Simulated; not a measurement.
# BaAlGeH, a composed functional: a self-consistent calculation at fixed positions

Program: an electronic-structure code (development build), plane waves with its own PAW datasets. The cell is strained, with displaced atoms. It was generated, and needn't be a real material.

## Input

Lengths are in Å, energies in eV and positions fractional. Keys for the starting density, mixing and convergence are left out.

```yaml
crystal:
  lattice:
    - [2.105373, 3.878944, -0.031742]
    - [-2.181662, 3.92299, 0.121748]
    - [-0.184268, 0.062385, 5.383929]
  atoms:
    - { symbol: Ba, position: [0.999223, 0.053896, 0.998943] }
    - { symbol: Al, position: [0.65277, 0.690396, 0.526126] }
    - { symbol: Ge, position: [0.345661, 0.325954, 0.449294] }
    - { symbol: H, position: [0.703188, 0.653922, 0.87591] }
kpoints:
  mp_grid: { grid: [5, 5, 4], shift: [0.0, 0.0, 0.5] }
magnetization:
  spin_polarized: false
scf:
  occupations: { method: fermi_dirac }
  lower_state_search: "off"
hamiltonian:
  pseudopotentials: { kind: paw }
  xc: { exchange: rpw86, correlation: none }
basis:
  ecutwfc: 420
```

## Result

- Free energy: -10758.1787 eV per cell, -2689.5447 eV per atom (its zero depends on the PAW datasets)
- Energy extrapolated to zero smearing: -10758.1767 eV per cell
- Valence electrons: 28
- k-points at the start of the run: 50
- Spin: not polarised

Electrons near each atom are the smooth valence density's integral over a sphere (radii in Å: Ba 1.40, Al 1.40, Ge 1.40, H 0.66). The spheres may overlap, only waves up to 11 Å⁻¹ are summed, and the values aren't ionic charges.

| Atom | Electrons |
|---|---|
| Ba 1 | 7.37 |
| Al 2 | 2.12 |
| Ge 3 | 13.07 |
| H 4 | 0.72 |

Long-wave Fourier components of the smooth valence density, as its integral over the cell times exp(-iG·r), in electrons:

| h k l | d, Å | Re | Im |
|---|---|---|---|
| 0 0 1 | 5.373 | -6.04 | -2.87 |
| 1 1 0 | 3.900 | -1.75 | 6.59 |
| 0 1 0 | 3.781 | -1.43 | -9.72 |
| 1 0 0 | 3.722 | -2.29 | -7.34 |
| 0 1 1 | 3.203 | 4.55 | 8.30 |
| 1 1 1 | 3.190 | 11.5 | -8.52 |
| 1 0 -1 | 3.134 | 12.5 | 6.34 |
| 1 1 -1 | 3.123 | 4.60 | -10.6 |
| 0 1 -1 | 2.992 | 10.5 | 6.01 |
| 1 0 1 | 2.990 | 5.60 | 9.28 |
| 0 0 2 | 2.686 | 10.2 | 6.07 |
| 0 1 2 | 2.269 | 2.33 | -8.70 |
| 1 2 0 | 2.241 | 9.73 | -0.90 |
| 1 1 2 | 2.236 | -5.13 | 2.41 |

This state isn't known to be the ground state.
